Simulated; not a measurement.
# N2Na5CuS, a composed functional: a self-consistent calculation at fixed positions

Program: an electronic-structure code (development build), plane waves with its own PAW datasets. The cell is a known structure type with other elements put in, then strained and with its atoms displaced. It was generated, and needn't be a real material.

## Input

Lengths are in Å, energies in eV and positions fractional. Keys for the starting density, mixing and convergence are left out.

```yaml
crystal:
  lattice:
    - [4.449537, 0.00675, -0.04919]
    - [0.00675, 4.457373, 0.036904]
    - [-0.088562, 0.066443, 7.919266]
  atoms:
    - { symbol: "N", position: [0.973363, 0.991122, 0.235306] }
    - { symbol: "N", position: [0.037807, 0.036667, 0.766731] }
    - { symbol: Na, position: [0.431601, 0.003835, 0.220349] }
    - { symbol: Na, position: [0.006293, 0.533504, 0.278572] }
    - { symbol: Na, position: [0.538701, 0.005856, 0.74198] }
    - { symbol: Na, position: [0.976784, 0.479837, 0.719683] }
    - { symbol: Cu, position: [0.974597, 0.995686, 0.004409] }
    - { symbol: Na, position: [0.01397, 0.009089, 0.476604] }
    - { symbol: S, position: [0.468648, 0.560238, 0.480664] }
kpoints:
  mp_grid: { grid: [4, 4, 3], shift: [0.0, 0.5, 0.5] }
magnetization:
  spin_polarized: false
scf:
  occupations: { method: fermi_dirac }
  lower_state_search: "off"
hamiltonian:
  pseudopotentials: { kind: paw }
  xc:
    exchange: { pbe: { weight: 1.0, kappa: 1.026, mu: 0.1166 } }
    correlation: pbe
basis:
  ecutwfc: 420
```

## Result

- Free energy: -15582.6085 eV per cell, -1731.4009 eV per atom (its zero depends on the PAW datasets)
- Energy extrapolated to zero smearing: -15582.4958 eV per cell
- Valence electrons: 80
- k-points at the start of the run: 24
- Spin: not polarised

Electrons near each atom are the smooth valence density's integral over a sphere (radii in Å: N 1.02, Na 1.40, Cu 1.40, S 1.32). The spheres may overlap, only waves up to 11 Å⁻¹ are summed, and the values aren't ionic charges.

| Atom | Electrons |
|---|---|
| N 1 | 4.79 |
| N 2 | 4.66 |
| Na 3 | 8.64 |
| Na 4 | 8.65 |
| Na 5 | 8.51 |
| Na 6 | 8.60 |
| Cu 7 | 18.99 |
| Na 8 | 8.83 |
| S 9 | 5.25 |

Long-wave Fourier components of the smooth valence density, as its integral over the cell times exp(-iG·r), in electrons:

| h k l | d, Å | Re | Im |
|---|---|---|---|
| 0 0 1 | 7.917 | 3.28 | -2.30 |
| 0 1 0 | 4.457 | 29.1 | 1.04 |
| 1 0 0 | 4.449 | 29.2 | 0.28 |
| 0 0 2 | 3.958 | -9.23 | -1.27 |
| 1 0 -1 | 3.916 | 14.1 | 4.88 |
| 0 1 1 | 3.912 | 20.6 | -1.93 |
| 0 1 -1 | 3.856 | 12.8 | 0.41 |
| 1 0 1 | 3.842 | 5.05 | 1.33 |
| 1 1 0 | 3.154 | 4.95 | -0.53 |
| 1 -1 0 | 3.143 | 4.80 | 0.82 |
| 1 0 -2 | 2.990 | 10.8 | -1.51 |
| 0 1 2 | 2.985 | 10.3 | -0.90 |
| 1 -1 -1 | 2.950 | 12.4 | 2.69 |
| 0 1 -2 | 2.935 | 11.9 | 3.69 |

This state isn't known to be the ground state.
